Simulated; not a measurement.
# I6Sn2Cs2, r2SCAN: a self-consistent calculation at fixed positions

Program: an electronic-structure code (development build), plane waves with its own PAW datasets. The cell is a slab in vacuum. It was generated, and needn't be a real material.

## Input

Lengths are in Å, energies in eV and positions fractional. Keys for the starting density, mixing and convergence are left out.

```yaml
crystal:
  lattice:
    - [6.311811, 0.0, 0.0]
    - [-0.064912, 9.018343, 0.0]
    - [0.0, 0.0, 24.51923015]
  atoms:
    - { symbol: I, position: [0.041158, 0.965503, 0.35356851] }
    - { symbol: I, position: [0.00159, 0.521213, 0.54633539] }
    - { symbol: I, position: [0.463877, 0.775267, 0.46153517] }
    - { symbol: I, position: [0.427736, 0.726104, 0.65333333] }
    - { symbol: I, position: [0.442179, 0.202092, 0.62065429] }
    - { symbol: I, position: [0.485596, 0.291769, 0.43143028] }
    - { symbol: Sn, position: [0.51206, 0.989461, 0.34666668] }
    - { symbol: Sn, position: [0.467884, 0.493771, 0.54785591] }
    - { symbol: Cs, position: [0.00173, 0.510902, 0.3647922] }
    - { symbol: Cs, position: [0.022935, 0.986339, 0.54724754] }
kpoints:
  mp_grid: { grid: [3, 2, 1], shift: [0.0, 0.5, 0.0] }
magnetization:
  spin_polarized: false
scf:
  occupations: { method: fermi_dirac }
  lower_state_search: "off"
hamiltonian:
  pseudopotentials: { kind: paw }
  xc: r2scan
efield:
  axis: 3
  dipole_correction: true
basis:
  ecutwfc: 500
```

## Result

- Free energy: -68624.7821 eV per cell, -6862.4782 eV per atom (its zero depends on the PAW datasets)
- Energy extrapolated to zero smearing: -68624.7319 eV per cell
- Valence electrons: 148
- k-points at the start of the run: 3
- Spin: not polarised

Electrons near each atom are the smooth valence density's integral over a sphere (radii in Å: I 1.40, Sn 1.40, Cs 1.40). The spheres may overlap, only waves up to 11 Å⁻¹ are summed, and the values aren't ionic charges.

| Atom | Electrons |
|---|---|
| I 1 | 15.08 |
| I 2 | 15.08 |
| I 3 | 15.04 |
| I 4 | 14.99 |
| I 5 | 15.04 |
| I 6 | 15.04 |
| Sn 7 | 11.91 |
| Sn 8 | 11.91 |
| Cs 9 | 6.66 |
| Cs 10 | 6.66 |

Long-wave Fourier components of the smooth valence density, as its integral over the cell times exp(-iG·r), in electrons:

| h k l | d, Å | Re | Im |
|---|---|---|---|
| 0 0 1 | 24.519 | -115 | -5.29 |
| 0 0 2 | 12.260 | 42.0 | 3.59 |
| 0 1 0 | 9.018 | 0.57 | 7.95 |
| 0 1 1 | 8.464 | 5.64 | -25.2 |
| 0 1 -1 | 8.464 | 9.55 | 16.7 |
| 0 0 3 | 8.173 | 19.7 | 4.78 |
| 0 1 2 | 7.264 | -23.4 | 24.4 |
| 0 1 -2 | 7.264 | -24.5 | -27.9 |
| 1 0 0 | 6.312 | -37.8 | -23.1 |
| 0 0 4 | 6.130 | -35.3 | -12.7 |
| 1 0 1 | 6.112 | 35.8 | 2.40 |
| 1 0 -1 | 6.112 | 23.3 | 31.9 |
| 0 1 3 | 6.056 | 35.1 | -14.1 |
| 0 1 -3 | 6.056 | 28.9 | 15.6 |

This state isn't known to be the ground state.
